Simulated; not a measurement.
# V2F6, r2SCAN: a self-consistent calculation at fixed positions

Program: an electronic-structure code (development build), plane waves with its own PAW datasets. The cell matches entry 1000468 of the Crystallography Open Database, at 1.023 times its volume per atom.

## Input

Lengths are in Å, energies in eV and positions fractional. Keys for the starting density, mixing and convergence are left out.

```yaml
crystal:
  lattice:
    - [2.60375516, 1.50327562, 4.5135753]
    - [-2.60375516, 1.50327562, 4.5135753]
    - [0.0, -3.00656132, 4.5135753]
  atoms:
    - { symbol: V, position: [0.0, 0.0, 0.0], spin: 2.0 }
    - { symbol: V, position: [0.5, 0.5, 0.5], spin: 2.0 }
    - { symbol: F, position: [0.6501, 0.8499, 0.25] }
    - { symbol: F, position: [0.25, 0.6501, 0.8499] }
    - { symbol: F, position: [0.8499, 0.25, 0.6501] }
    - { symbol: F, position: [0.3499, 0.1501, 0.75] }
    - { symbol: F, position: [0.75, 0.3499, 0.1501] }
    - { symbol: F, position: [0.1501, 0.75, 0.3499] }
kpoints:
  mp_grid: { grid: [4, 4, 4], shift: [0.0, 0.0, 0.0] }
magnetization:
  spin_polarized: true
scf:
  occupations: { method: fermi_dirac, width: 0.0607 }
hamiltonian:
  pseudopotentials: { kind: paw }
  xc: r2scan
basis:
  ecutwfc: 500
```

## Result

- Free energy: -10701.4715 eV per cell, -1337.6839 eV per atom (its zero depends on the PAW datasets)
- Energy extrapolated to zero smearing: -10701.4707 eV per cell
- Valence electrons: 68
- k-points at the start of the run: 36 (the crystal's symmetry wasn't imposed)
- Spin: collinear
- Total spin moment of the cell: about 4.0 μB

Electrons near each atom are the smooth valence density's integral over a sphere (radii in Å: V 1.40, F 0.96). The spheres may overlap, only waves up to 11 Å⁻¹ are summed, and the values aren't ionic charges. The spin moments are the program's own, from other spheres that don't overlap.

| Atom | Electrons | Spin moment, μB |
|---|---|---|
| V 1 | 12.72 | 1.56 |
| V 2 | 12.72 | 1.56 |
| F 3 | 6.77 | 0.01 |
| F 4 | 6.77 | 0.01 |
| F 5 | 6.77 | 0.02 |
| F 6 | 6.77 | 0.01 |
| F 7 | 6.77 | 0.01 |
| F 8 | 6.77 | 0.02 |

Long-wave Fourier components of the smooth valence density, as its integral over the cell times exp(-iG·r), in electrons:

| h k l | d, Å | Re | Im |
|---|---|---|---|
| 0 0 1 | 4.279 | -0.03 | 0.00 |
| 1 0 0 | 4.279 | 0.04 | 0.00 |
| 1 0 1 | 3.753 | 26.0 | 0.00 |
| 0 1 1 | 3.753 | 25.9 | 0.00 |
| 1 1 0 | 3.753 | 25.9 | 0.00 |
| 1 1 2 | 2.707 | 8.81 | 0.00 |
| 2 1 1 | 2.707 | 8.81 | 0.00 |
| 1 2 1 | 2.707 | 8.79 | 0.00 |
| 0 1 -1 | 2.604 | 1.53 | 0.00 |
| 1 0 -1 | 2.604 | 1.54 | 0.00 |
| 1 -1 0 | 2.604 | 1.53 | 0.00 |
| 1 2 2 | 2.322 | 0.04 | 0.00 |
| 2 2 1 | 2.322 | -0.04 | 0.00 |
| 2 2 2 | 2.257 | -13.9 | 0.00 |

This state isn't known to be the ground state.
